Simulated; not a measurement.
# O4Li4Cu4, PBE +U: a self-consistent calculation at fixed positions

Program: an electronic-structure code (development build), plane waves with its own PAW datasets. The cell is a known structure type with other elements put in, at an estimated volume. It was generated, and needn't be a real material.

## Input

Lengths are in Å, energies in eV and positions fractional. Keys for the starting density, mixing and convergence are left out.

```yaml
crystal:
  lattice:
    - [0.0, 0.0, 4.2388395]
    - [4.0248987, -4.0248987, 2.11941975]
    - [4.0248987, 4.0248987, -2.11941975]
  atoms:
    - { symbol: O, position: [0.0, 0.2917, 0.2917] }
    - { symbol: O, position: [0.2917, 0.7083, 0.2917] }
    - { symbol: O, position: [0.0, 0.7083, 0.7083] }
    - { symbol: O, position: [0.7083, 0.2917, 0.7083] }
    - { symbol: Li, position: [0.1736, 0.3264, 0.6736] }
    - { symbol: Li, position: [0.5, 0.3264, 0.3264] }
    - { symbol: Li, position: [0.8264, 0.6736, 0.3264] }
    - { symbol: Li, position: [0.5, 0.6736, 0.6736] }
    - { symbol: Cu, position: [0.1483, 0.0, 0.2966] }
    - { symbol: Cu, position: [0.1483, 0.7034, 0.0] }
    - { symbol: Cu, position: [0.8517, 0.0, 0.7034] }
    - { symbol: Cu, position: [0.8517, 0.2966, 0.0] }
kpoints:
  mp_grid: { grid: [5, 3, 3], shift: [0.5, 0.5, 0.5] }
magnetization:
  spin_polarized: true
scf:
  occupations: { method: fermi_dirac, width: 0.0792 }
hamiltonian:
  pseudopotentials: { kind: paw }
  xc: pbe
  hubbard:
    projectors: all-electron-ortho-atomic
    sites:
      - { species: Cu, l: d, u_eff: 2.36 }
      - { species: O, l: p, u_eff: 4.65 }
basis:
  ecutwfc: 420
```

## Result

- Free energy: -29582.9882 eV per cell, -2465.2490 eV per atom (its zero depends on the PAW datasets)
- Energy extrapolated to zero smearing: -29582.9881 eV per cell
- Valence electrons: 112
- k-points at the start of the run: 16
- Spin: collinear, with every site's spin moment under 0.01 μB

Electrons near each atom are the smooth valence density's integral over a sphere (radii in Å: O 0.95, Li 1.40, Cu 1.40). The spheres may overlap, only waves up to 11 Å⁻¹ are summed, and the values aren't ionic charges.

| Atom | Electrons |
|---|---|
| O 1 | 5.98 |
| O 2 | 5.98 |
| O 3 | 5.98 |
| O 4 | 5.98 |
| Li 5 | 2.90 |
| Li 6 | 2.90 |
| Li 7 | 2.90 |
| Li 8 | 2.90 |
| Cu 9 | 20.34 |
| Cu 10 | 20.34 |
| Cu 11 | 20.34 |
| Cu 12 | 20.34 |

Long-wave Fourier components of the smooth valence density, as its integral over the cell times exp(-iG·r), in electrons:

| h k l | d, Å | Re | Im |
|---|---|---|---|
| 0 0 1 | 5.692 | 14.3 | 0.00 |
| 0 1 0 | 5.692 | 14.3 | 0.00 |
| 0 1 1 | 4.025 | -15.4 | 0.00 |
| 0 1 -1 | 4.025 | -15.4 | 0.00 |
| 1 0 0 | 3.751 | 43.1 | 0.00 |
| 1 0 -1 | 3.751 | 43.1 | 0.00 |
| 1 1 0 | 3.751 | 43.1 | 0.00 |
| 1 1 -1 | 3.751 | 43.1 | 0.00 |
| 0 0 2 | 2.846 | -14.4 | 0.00 |
| 0 2 0 | 2.846 | -14.4 | 0.00 |
| 1 0 1 | 2.744 | -15.5 | 0.00 |
| 1 0 -2 | 2.744 | -15.5 | 0.00 |
| 1 1 1 | 2.744 | -15.5 | 0.00 |
| 1 1 -2 | 2.744 | -15.5 | 0.00 |

This state isn't known to be the ground state.
